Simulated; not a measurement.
# F6Br2, PBE with spin-orbit coupling: a self-consistent calculation at fixed positions

Program: an electronic-structure code (development build), plane waves with its own PAW datasets. The cell is strained, with displaced atoms. It was generated, and needn't be a real material.

## Input

Lengths are in Å, energies in eV and positions fractional. Keys for the starting density, mixing and convergence are left out.

```yaml
crystal:
  lattice:
    - [2.795845, 3.719021, -0.085171]
    - [2.716353, -3.661184, -0.008047]
    - [0.116176, 0.069934, -6.663411]
  atoms:
    - { symbol: F, position: [0.093454, 0.860424, 0.023774] }
    - { symbol: F, position: [0.870359, 0.112038, 0.552767] }
    - { symbol: F, position: [0.574814, 0.436023, 0.797112] }
    - { symbol: F, position: [0.414574, 0.551266, 0.279082] }
    - { symbol: F, position: [0.248049, 0.73208, 0.701592] }
    - { symbol: F, position: [0.758636, 0.240738, 0.180413] }
    - { symbol: Br, position: [0.364158, 0.636173, 0.919785] }
    - { symbol: Br, position: [0.644785, 0.323409, 0.42841] }
kpoints:
  mp_grid: { grid: [4, 4, 3], shift: [0.5, 0.5, 0.5] }
magnetization:
  noncollinear: true
  spin_orbit: true
scf:
  occupations: { method: methfessel_paxton, width: 0.0199 }
hamiltonian:
  pseudopotentials: { kind: paw_fr }
  xc: pbe
basis:
  ecutwfc: 420
```

## Result

- Free energy: -10407.0128 eV per cell, -1300.8766 eV per atom (its zero depends on the PAW datasets)
- Energy extrapolated to zero smearing: -10407.0128 eV per cell
- Valence electrons: 56
- k-points at the start of the run: 24
- Spin: spinor wavefunctions, with every site's spin moment under 0.01 μB

Electrons near each atom are the smooth valence density's integral over a sphere (radii in Å: F 0.96, Br 1.40). The spheres may overlap, only waves up to 11 Å⁻¹ are summed, and the values aren't ionic charges.

| Atom | Electrons |
|---|---|
| F 1 | 6.64 |
| F 2 | 6.65 |
| F 3 | 6.77 |
| F 4 | 6.63 |
| F 5 | 6.76 |
| F 6 | 6.63 |
| Br 7 | 7.41 |
| Br 8 | 6.53 |

Long-wave Fourier components of the smooth valence density, as its integral over the cell times exp(-iG·r), in electrons:

| h k l | d, Å | Re | Im |
|---|---|---|---|
| 0 0 1 | 6.659 | 1.81 | 1.49 |
| 1 0 0 | 4.459 | -6.28 | 0.76 |
| 0 1 0 | 4.371 | -7.71 | -0.20 |
| 1 0 1 | 3.775 | 6.48 | -6.49 |
| 1 -1 0 | 3.689 | -5.00 | 1.50 |
| 0 1 1 | 3.679 | -8.72 | 7.86 |
| 1 0 -1 | 3.639 | -5.27 | -6.63 |
| 0 1 -1 | 3.629 | 6.10 | 7.94 |
| 0 0 2 | 3.330 | -4.65 | -2.52 |
| 1 -1 1 | 3.255 | 3.95 | -7.91 |
| 1 -1 -1 | 3.199 | -2.32 | -7.67 |
| 1 1 0 | 2.754 | 34.1 | 3.82 |
| 1 0 2 | 2.720 | 15.0 | -8.17 |
| 0 1 2 | 2.668 | 12.2 | -9.22 |

This state isn't known to be the ground state.
